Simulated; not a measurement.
# YbTi2Si2, PBE +U: a self-consistent calculation at fixed positions

Program: an electronic-structure code (development build), plane waves with its own PAW datasets. The cell is a known structure type with other elements put in, at an estimated volume. It was generated, and needn't be a real material.

## Input

Lengths are in Å, energies in eV and positions fractional. Keys for the starting density, mixing and convergence are left out.

```yaml
crystal:
  lattice:
    - [0.0, 3.91221472, 0.0]
    - [3.91221472, 0.0, 0.0]
    - [1.95610686, 1.95610686, -5.14605949]
  atoms:
    - { symbol: Yb, position: [0.0, 0.0, 0.0] }
    - { symbol: Ti, position: [0.75, 0.25, 0.5] }
    - { symbol: Ti, position: [0.25, 0.75, 0.5] }
    - { symbol: Si, position: [0.378, 0.378, 0.244] }
    - { symbol: Si, position: [0.622, 0.622, 0.756] }
kpoints:
  mp_grid: { grid: [5, 5, 4], shift: [0.5, 0.5, 0.5] }
magnetization:
  spin_polarized: true
scf:
  occupations: { method: fermi_dirac }
hamiltonian:
  pseudopotentials: { kind: paw }
  xc: pbe
  hubbard:
    projectors: all-electron-ortho-atomic
    sites: [{ species: Yb, l: f, u_eff: 5.51 }]
basis:
  ecutwfc: 420
```

## Result

- Free energy: -20066.3079 eV per cell, -4013.2616 eV per atom (its zero depends on the PAW datasets)
- Energy extrapolated to zero smearing: -20066.2444 eV per cell
- Valence electrons: 56
- k-points at the start of the run: 30
- Spin: collinear, with every site's spin moment under 0.01 μB

Electrons near each atom are the smooth valence density's integral over a sphere (radii in Å: Yb 1.40, Ti 1.40, Si 1.40). The spheres may overlap, only waves up to 11 Å⁻¹ are summed, and the values aren't ionic charges.

| Atom | Electrons |
|---|---|
| Yb 1 | 22.25 |
| Ti 2 | 11.54 |
| Ti 3 | 11.54 |
| Si 4 | 4.01 |
| Si 5 | 4.01 |

Eigenvalues of the Hubbard occupation matrices (spin up; spin down):

- Yb 1 4f: 0.98 0.98 0.99 0.99 0.99 0.99 0.99; 0.98 0.98 0.99 0.99 0.99 0.99 0.99

Long-wave Fourier components of the smooth valence density, as its integral over the cell times exp(-iG·r), in electrons:

| h k l | d, Å | Re | Im |
|---|---|---|---|
| 0 0 1 | 5.146 | 0.92 | 0.00 |
| 1 0 0 | 3.657 | 15.8 | 0.00 |
| 0 1 0 | 3.657 | 15.8 | 0.00 |
| 0 1 1 | 3.657 | 15.8 | 0.00 |
| 1 0 1 | 3.657 | 15.8 | 0.00 |
| 1 1 1 | 2.766 | 3.81 | 0.00 |
| 1 -1 0 | 2.766 | 3.82 | 0.00 |
| 0 1 2 | 2.579 | 16.0 | 0.00 |
| 0 1 -1 | 2.579 | 16.0 | 0.00 |
| 1 0 2 | 2.579 | 16.0 | 0.00 |
| 1 0 -1 | 2.579 | 16.0 | 0.00 |
| 0 0 2 | 2.573 | 26.3 | 0.00 |
| 1 1 0 | 2.437 | 26.4 | 0.00 |
| 1 -1 1 | 2.437 | 26.4 | 0.00 |

This state isn't known to be the ground state.
